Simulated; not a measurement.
# O9BaTa2Bi2, a composed functional: a self-consistent calculation at fixed positions

Program: an electronic-structure code (development build), plane waves with its own PAW datasets. The cell is a known structure type with other elements put in, at an estimated volume, with no exact symmetry. It was generated, and needn't be a real material.

## Input

Lengths are in Å, energies in eV and positions fractional. Keys for the starting density, mixing and convergence are left out.

```yaml
crystal:
  lattice:
    - [0.03260759, 3.94474221, 0.02117668]
    - [3.96466025, 0.03260759, 0.03626448]
    - [1.88047655, 1.91967786, -12.98953552]
  atoms:
    - { symbol: O, position: [0.345497, 0.343444, 0.320261] }
    - { symbol: O, position: [0.663759, 0.658449, 0.679513] }
    - { symbol: Ba, position: [0.998934, 0.986222, 0.000405] }
    - { symbol: Ta, position: [0.414399, 0.414167, 0.175778] }
    - { symbol: Ta, position: [0.599505, 0.586928, 0.828682] }
    - { symbol: O, position: [0.504379, 0.510886, 0.001052] }
    - { symbol: O, position: [0.751146, 0.249368, 0.501034] }
    - { symbol: O, position: [0.245563, 0.757966, 0.499553] }
    - { symbol: O, position: [0.9213, 0.421986, 0.165924] }
    - { symbol: O, position: [0.424597, 0.926421, 0.156075] }
    - { symbol: O, position: [0.076809, 0.581435, 0.839432] }
    - { symbol: O, position: [0.595301, 0.079502, 0.842645] }
    - { symbol: Bi, position: [0.205825, 0.207369, 0.59445] }
    - { symbol: Bi, position: [0.795085, 0.80358, 0.400049] }
kpoints:
  mp_grid: { grid: [5, 5, 2], shift: [0.0, 0.0, 0.0] }
magnetization:
  spin_polarized: false
scf:
  occupations: { method: fermi_dirac }
  lower_state_search: "off"
hamiltonian:
  pseudopotentials: { kind: paw }
  xc: { exchange: { pbe: 0.24, slater: 0.76 }, correlation: pbesol }
basis:
  ecutwfc: 420
```

## Result

- Free energy: -54363.8821 eV per cell, -3883.1344 eV per atom (its zero depends on the PAW datasets)
- Energy extrapolated to zero smearing: -54363.8821 eV per cell
- Valence electrons: 120
- k-points at the start of the run: 26
- Spin: not polarised

Electrons near each atom are the smooth valence density's integral over a sphere (radii in Å: O 0.95, Ba 1.40, Ta 1.40, Bi 1.40). The spheres may overlap, only waves up to 11 Å⁻¹ are summed, and the values aren't ionic charges.

| Atom | Electrons |
|---|---|
| O 1 | 5.61 |
| O 2 | 5.56 |
| Ba 3 | 7.42 |
| Ta 4 | 11.91 |
| Ta 5 | 11.86 |
| O 6 | 5.61 |
| O 7 | 5.57 |
| O 8 | 5.57 |
| O 9 | 5.74 |
| O 10 | 5.72 |
| O 11 | 5.75 |
| O 12 | 5.73 |
| Bi 13 | 12.54 |
| Bi 14 | 12.50 |

Long-wave Fourier components of the smooth valence density, as its integral over the cell times exp(-iG·r), in electrons:

| h k l | d, Å | Re | Im |
|---|---|---|---|
| 0 0 1 | 13.016 | -0.92 | -0.67 |
| 0 0 2 | 6.508 | 4.06 | 0.59 |
| 0 0 3 | 4.339 | -22.1 | 1.36 |
| 0 1 0 | 3.929 | -13.5 | 0.60 |
| 0 1 1 | 3.908 | -13.5 | 1.10 |
| 1 0 0 | 3.906 | -13.4 | 1.55 |
| 1 0 1 | 3.894 | -14.0 | 1.71 |
| 0 1 -1 | 3.630 | -3.82 | 1.41 |
| 1 0 -1 | 3.605 | -3.32 | 0.14 |
| 0 1 2 | 3.581 | -3.28 | 0.70 |
| 1 0 2 | 3.577 | -5.94 | -0.49 |
| 0 0 4 | 3.254 | -13.4 | -0.59 |
| 0 1 -2 | 3.182 | 26.2 | 0.17 |
| 1 0 -2 | 3.160 | 25.1 | -1.45 |

This state isn't known to be the ground state.
